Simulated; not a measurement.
# NdSn3Mo2Co6, r2SCAN: a self-consistent calculation at fixed positions

Program: an electronic-structure code (development build), plane waves with its own PAW datasets. The cell is a stack of two films. It was generated, and needn't be a real material.

## Input

Lengths are in Å, energies in eV and positions fractional. Keys for the starting density, mixing and convergence are left out.

```yaml
crystal:
  lattice:
    - [4.689647, 0.081754, 0.051974]
    - [0.073041, 4.470034, 0.160167]
    - [0.100097, 0.345266, 9.448436]
  atoms:
    - { symbol: Nd, position: [0.50996, 0.312041, 0.119819] }
    - { symbol: Sn, position: [0.979639, 0.33956, 0.359108] }
    - { symbol: Sn, position: [0.994541, 0.81788, 0.131383] }
    - { symbol: Sn, position: [0.483858, 0.812756, 0.376062] }
    - { symbol: Mo, position: [0.626007, 0.752739, 0.912073] }
    - { symbol: Mo, position: [0.674127, 0.234506, 0.605041] }
    - { symbol: Co, position: [0.921698, 0.774023, 0.668525] }
    - { symbol: Co, position: [0.925911, 0.266925, 0.827828] }
    - { symbol: Co, position: [0.176024, 0.753406, 0.913959] }
    - { symbol: Co, position: [0.375592, 0.252862, 0.814802] }
    - { symbol: Co, position: [0.385091, 0.729398, 0.673501] }
    - { symbol: Co, position: [0.179759, 0.316574, 0.590028] }
kpoints:
  mp_grid: { grid: [4, 4, 2], shift: [0.0, 0.0, 0.0] }
magnetization:
  spin_polarized: false
scf:
  occupations: { method: fermi_dirac }
  lower_state_search: standard
hamiltonian:
  pseudopotentials: { kind: paw }
  xc: r2scan
basis:
  ecutwfc: 500
```

## Result

- Free energy: -66177.4677 eV per cell, -5514.7890 eV per atom (its zero depends on the PAW datasets)
- Energy extrapolated to zero smearing: -66177.1266 eV per cell
- Valence electrons: 186
- k-points at the start of the run: 20
- Spin: not polarised

Electrons near each atom are the smooth valence density's integral over a sphere (radii in Å: Nd 1.40, Sn 1.40, Mo 1.40, Co 1.39). The spheres may overlap, only waves up to 11 Å⁻¹ are summed, and the values aren't ionic charges.

| Atom | Electrons |
|---|---|
| Nd 1 | 11.69 |
| Sn 2 | 12.46 |
| Sn 3 | 12.57 |
| Sn 4 | 12.20 |
| Mo 5 | 13.02 |
| Mo 6 | 12.89 |
| Co 7 | 17.00 |
| Co 8 | 17.02 |
| Co 9 | 17.56 |
| Co 10 | 17.27 |
| Co 11 | 17.11 |
| Co 12 | 17.30 |

Long-wave Fourier components of the smooth valence density, as its integral over the cell times exp(-iG·r), in electrons:

| h k l | d, Å | Re | Im |
|---|---|---|---|
| 0 0 1 | 9.429 | 0.23 | 53.0 |
| 0 0 2 | 4.714 | -16.2 | -2.11 |
| 1 0 0 | 4.687 | 6.21 | -14.9 |
| 0 1 0 | 4.459 | -6.82 | 2.78 |
| 1 0 1 | 4.231 | 11.3 | 1.13 |
| 1 0 -1 | 4.164 | -11.6 | -1.80 |
| 0 1 1 | 4.148 | 6.91 | 9.99 |
| 0 1 -1 | 3.924 | 2.16 | 15.5 |
| 0 1 2 | 3.362 | 3.94 | 6.23 |
| 1 0 2 | 3.357 | 0.09 | -3.59 |
| 1 0 -2 | 3.291 | -4.05 | 0.45 |
| 1 1 0 | 3.285 | 1.06 | 3.31 |
| 1 -1 0 | 3.179 | -5.52 | 8.76 |
| 1 1 1 | 3.168 | 10.3 | 14.3 |

This state isn't known to be the ground state.
